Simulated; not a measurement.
# K4HgP2, CAM-B3LYP: a self-consistent calculation at fixed positions

Program: an electronic-structure code (development build), plane waves with its own PAW datasets. The cell is strained, with displaced atoms. It was generated, and needn't be a real material.

## Input

Lengths are in Å, energies in eV and positions fractional. Keys for the starting density, mixing and convergence are left out.

```yaml
crystal:
  lattice:
    - [2.752973, 4.772441, 0.001041]
    - [-2.757276, 4.774925, -0.000356]
    - [0.00365, -3.181825, 8.737194]
  atoms:
    - { symbol: K, position: [0.391173, 0.383926, 0.16362] }
    - { symbol: K, position: [0.607739, 0.620517, 0.835759] }
    - { symbol: Hg, position: [0.018207, 0.999906, 0.002881] }
    - { symbol: P, position: [0.089907, 0.0856, 0.252499] }
    - { symbol: P, position: [0.914674, 0.907374, 0.742408] }
    - { symbol: K, position: [0.213792, 0.205095, 0.626408] }
    - { symbol: K, position: [0.775431, 0.805323, 0.371334] }
kpoints:
  mp_grid: { grid: [3, 3, 1], shift: [0, 0, 0] }
magnetization:
  spin_polarized: false
scf:
  occupations: { method: fermi_dirac, width: 0.0657 }
hamiltonian:
  pseudopotentials: { kind: paw }
  xc: cam_b3lyp
basis:
  ecutwfc: 420
```

## Result

The hybrid ran on the mesh above. Its free energy and density were then corrected to a 4×4×2 mesh, by adding the change that a BLYP run showed between the two meshes.

- Free energy: -21545.4733 eV per cell, -3077.9248 eV per atom (its zero depends on the PAW datasets)
- Valence electrons: 66
- k-points at the start of the run: 5
- Spin: not polarised

Electrons near each atom are the smooth valence density's integral over a sphere (radii in Å: K 1.40, Hg 1.40, P 1.39). The spheres may overlap, only waves up to 11 Å⁻¹ are summed, and the values aren't ionic charges.

| Atom | Electrons |
|---|---|
| K 1 | 7.85 |
| K 2 | 7.85 |
| Hg 3 | 19.00 |
| P 4 | 4.75 |
| P 5 | 4.61 |
| K 6 | 7.84 |
| K 7 | 7.84 |

Long-wave Fourier components of the smooth valence density, as its integral over the cell times exp(-iG·r), in electrons:

| h k l | d, Å | Re | Im |
|---|---|---|---|
| 0 0 1 | 8.737 | 15.5 | -0.39 |
| 0 1 0 | 4.697 | 16.7 | 0.15 |
| 1 1 -1 | 4.696 | 15.6 | -1.51 |
| 1 0 0 | 4.694 | 14.4 | -1.90 |
| 0 1 -1 | 4.487 | 10.2 | 0.75 |
| 1 1 0 | 4.486 | 9.27 | -1.82 |
| 1 0 -1 | 4.482 | 10.0 | -1.92 |
| 0 0 2 | 4.369 | 2.11 | -0.83 |
| 1 1 -2 | 3.858 | 6.58 | -0.98 |
| 0 1 1 | 3.858 | 5.51 | -0.39 |
| 1 0 1 | 3.858 | 6.91 | -1.73 |
| 0 1 -2 | 3.530 | 31.2 | -0.13 |
| 1 1 1 | 3.530 | 31.0 | -1.97 |
| 1 0 -2 | 3.527 | 31.3 | -0.68 |

This state isn't known to be the ground state.
